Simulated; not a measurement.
# O3C2, PBE: a self-consistent calculation at fixed positions

Program: an electronic-structure code (development build), plane waves with its own PAW datasets. The system is an isolated atom, molecule or cluster in a periodic box.

## Input

Lengths are in Å, energies in eV and positions fractional. Keys for the starting density, mixing and convergence are left out.

```yaml
crystal:
  lattice:
    - [16.410979, 0.0, 0.0]
    - [0.0, 16.410979, 0.0]
    - [0.0, 0.0, 16.410979]
  atoms:
    - { symbol: O, position: [0.5, 0.5, 0.5] }
    - { symbol: C, position: [0.5, 0.5, 0.586813051] }
    - { symbol: O, position: [0.5, 0.5, 0.656888089] }
    - { symbol: C, position: [0.5, 0.5, 0.413186949] }
    - { symbol: O, position: [0.5, 0.5, 0.343111911] }
kpoints:
  mp_grid: { grid: [1, 1, 1], shift: [0.0, 0.0, 0.0] }
magnetization:
  spin_polarized: false
scf:
  occupations: { method: fermi_dirac }
  lower_state_search: "off"
hamiltonian:
  pseudopotentials: { kind: paw }
  xc: pbe
basis:
  ecutwfc: 420
```

## Result

- Free energy: -2195.6403 eV per cell, -439.1281 eV per atom (its zero depends on the PAW datasets)
- Energy extrapolated to zero smearing: -2195.6402 eV per cell
- Valence electrons: 26
- k-points at the start of the run: 1
- Spin: not polarised

Electrons near each atom are the smooth valence density's integral over a sphere (radii in Å: O 0.95, C 1.06). The spheres may overlap, only waves up to 11 Å⁻¹ are summed, and the values aren't ionic charges.

| Atom | Electrons |
|---|---|
| O 1 | 5.86 |
| C 2 | 5.12 |
| O 3 | 5.95 |
| C 4 | 5.12 |
| O 5 | 5.95 |

Long-wave Fourier components of the smooth valence density, as its integral over the cell times exp(-iG·r), in electrons:

| h k l | d, Å | Re | Im |
|---|---|---|---|
| 0 0 1 | 16.411 | -19.1 | 0.00 |
| 0 1 0 | 16.411 | -25.6 | 0.00 |
| 1 0 0 | 16.411 | -25.6 | 0.00 |
| 0 1 1 | 11.604 | 18.8 | 0.00 |
| 0 1 -1 | 11.604 | 18.8 | 0.00 |
| 1 0 1 | 11.604 | 18.8 | 0.00 |
| 1 0 -1 | 11.604 | 18.8 | 0.00 |
| 1 1 0 | 11.604 | 25.2 | 0.00 |
| 1 -1 0 | 11.604 | 25.2 | 0.00 |
| 1 1 1 | 9.475 | -18.5 | 0.00 |
| 1 1 -1 | 9.475 | -18.5 | 0.00 |
| 1 -1 1 | 9.475 | -18.5 | 0.00 |
| 1 -1 -1 | 9.475 | -18.5 | 0.00 |
| 0 0 2 | 8.206 | 4.53 | 0.00 |

This state isn't known to be the ground state.
